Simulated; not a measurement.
# CaSnCuS4, PBE with spin-orbit coupling: a self-consistent calculation at fixed positions

Program: an electronic-structure code (development build), plane waves with its own PAW datasets. The cell is a crystal's, with a point defect. It was generated, and needn't be a real material.

## Input

Lengths are in Å, energies in eV and positions fractional. Keys for the starting density, mixing and convergence are left out.

```yaml
crystal:
  lattice:
    - [-3.46286, 3.880284, 3.248065]
    - [3.355558, -3.804337, 3.046548]
    - [3.26562, 3.631153, -3.158124]
  atoms:
    - { symbol: Ca, position: [0.006039, 0.994098, 0.99974] }
    - { symbol: Sn, position: [0.48302, 0.972021, 0.462179] }
    - { symbol: Cu, position: [0.769731, 0.48615, 0.298356], spin: 1, spin_axis: [-0.56475, 0.63282, 0.52972] }
    - { symbol: S, position: [0.545079, 0.41692, 0.532443] }
    - { symbol: S, position: [0.873071, 0.015077, 0.468813] }
    - { symbol: S, position: [0.464275, 0.015594, 0.850224] }
    - { symbol: S, position: [0.140913, 0.625451, 0.147028] }
kpoints:
  mp_grid: { grid: [4, 4, 4], shift: [0.0, 0.0, 0.0] }
magnetization:
  noncollinear: true
  spin_orbit: true
scf:
  occupations: { method: fermi_dirac, width: 0.0505 }
hamiltonian:
  pseudopotentials: { kind: paw_fr }
  xc: pbe
basis:
  ecutwfc: 420
```

## Result

- Free energy: -18078.6909 eV per cell, -2582.6701 eV per atom (its zero depends on the PAW datasets)
- Energy extrapolated to zero smearing: -18078.6763 eV per cell
- Valence electrons: 67
- k-points at the start of the run: 64
- Spin: spinor wavefunctions
- Total spin moment of the cell: about (-0.3, 0.3, 0.3) μB

Electrons near each atom are the smooth valence density's integral over a sphere (radii in Å: Ca 1.40, Sn 1.40, Cu 1.40, S 1.32). The spheres may overlap, only waves up to 11 Å⁻¹ are summed, and the values aren't ionic charges. The spin moments are the program's own, under a smooth weight round each atom that overlaps its neighbours', so an atom can show some of a neighbour's spin and they needn't add up to the total.

| Atom | Electrons | Spin moment (x, y, z), μB |
|---|---|---|
| Ca 1 | 8.32 | 0.00, 0.00, 0.00 |
| Sn 2 | 13.26 | -0.01, 0.01, 0.01 |
| Cu 3 | 18.48 | -0.11, 0.13, 0.11 |
| S 4 | 5.51 | -0.04, 0.04, 0.04 |
| S 5 | 5.38 | -0.04, 0.05, 0.04 |
| S 6 | 5.47 | -0.04, 0.04, 0.03 |
| S 7 | 5.89 | -0.02, 0.02, 0.02 |

Long-wave Fourier components of the smooth valence density, as its integral over the cell times exp(-iG·r), in electrons:

| h k l | d, Å | Re | Im |
|---|---|---|---|
| 1 -1 0 | 5.093 | -9.86 | -17.2 |
| 1 0 0 | 4.875 | -3.95 | 15.3 |
| 0 0 1 | 4.838 | -11.5 | -18.5 |
| 0 1 -1 | 4.767 | 0.00 | -14.8 |
| 1 0 -1 | 4.634 | 3.19 | -4.47 |
| 0 1 0 | 4.484 | 2.78 | 0.77 |
| 1 -1 1 | 3.751 | -4.39 | 8.36 |
| 1 -1 -1 | 3.306 | 19.9 | -2.38 |
| 1 1 -1 | 3.145 | 19.3 | 5.77 |
| 2 -1 0 | 2.994 | 26.6 | 3.57 |
| 1 -2 1 | 2.904 | 26.2 | -16.6 |
| 1 0 1 | 2.851 | 24.8 | -11.2 |
| 0 1 -2 | 2.843 | 22.1 | -0.44 |
| 2 -1 -1 | 2.815 | -0.79 | 9.88 |

This state isn't known to be the ground state.
